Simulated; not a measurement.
# F2Ca2, a composed functional: a self-consistent calculation at fixed positions

Program: an electronic-structure code (development build), plane waves with its own PAW datasets. The cell is a known structure type with other elements put in, then strained and with its atoms displaced. It was generated, and needn't be a real material.

## Input

Lengths are in Å, energies in eV and positions fractional. Keys for the starting density, mixing and convergence are left out.

```yaml
crystal:
  lattice:
    - [4.161087, -0.016698, 0.005061]
    - [-0.016698, 4.184345, -0.024174]
    - [0.003678, -0.017571, 3.019601]
  atoms:
    - { symbol: F, position: [0.930406, 0.994852, 0.991439] }
    - { symbol: F, position: [0.469166, 0.523173, 0.059538] }
    - { symbol: Ca, position: [0.982943, 0.50353, 0.297963] }
    - { symbol: Ca, position: [0.496582, 0.031045, 0.591463] }
kpoints:
  mp_grid: { grid: [4, 4, 6], shift: [0.5, 0.0, 0.5] }
magnetization:
  spin_polarized: false
scf:
  occupations: { method: fermi_dirac }
  lower_state_search: "off"
hamiltonian:
  pseudopotentials: { kind: paw }
  xc: { exchange: pbe, correlation: lda }
basis:
  ecutwfc: 420
```

## Result

- Free energy: -5312.6797 eV per cell, -1328.1699 eV per atom (its zero depends on the PAW datasets)
- Energy extrapolated to zero smearing: -5312.6145 eV per cell
- Valence electrons: 34
- k-points at the start of the run: 48
- Spin: not polarised

Electrons near each atom are the smooth valence density's integral over a sphere (radii in Å: F 0.96, Ca 1.40). The spheres may overlap, only waves up to 11 Å⁻¹ are summed, and the values aren't ionic charges.

| Atom | Electrons |
|---|---|
| F 1 | 6.78 |
| F 2 | 6.78 |
| Ca 3 | 8.97 |
| Ca 4 | 8.88 |

Long-wave Fourier components of the smooth valence density, as its integral over the cell times exp(-iG·r), in electrons:

| h k l | d, Å | Re | Im |
|---|---|---|---|
| 0 1 0 | 4.184 | -0.13 | -0.16 |
| 1 0 0 | 4.161 | -0.47 | 2.05 |
| 0 0 1 | 3.019 | 4.19 | -3.96 |
| 1 -1 0 | 2.962 | -1.19 | 2.01 |
| 1 1 0 | 2.939 | -1.02 | 3.22 |
| 0 1 -1 | 2.462 | -2.99 | -7.44 |
| 1 0 1 | 2.447 | 2.62 | -3.85 |
| 1 0 -1 | 2.441 | 2.45 | 6.06 |
| 0 1 1 | 2.435 | -1.22 | 10.4 |
| 1 -1 1 | 2.125 | 12.5 | 4.20 |
| 1 1 -1 | 2.113 | 12.8 | 1.41 |
| 1 -1 -1 | 2.104 | 11.6 | 3.52 |
| 1 1 1 | 2.099 | 11.4 | 1.89 |
| 0 2 0 | 2.092 | 15.8 | -2.58 |

This state isn't known to be the ground state.
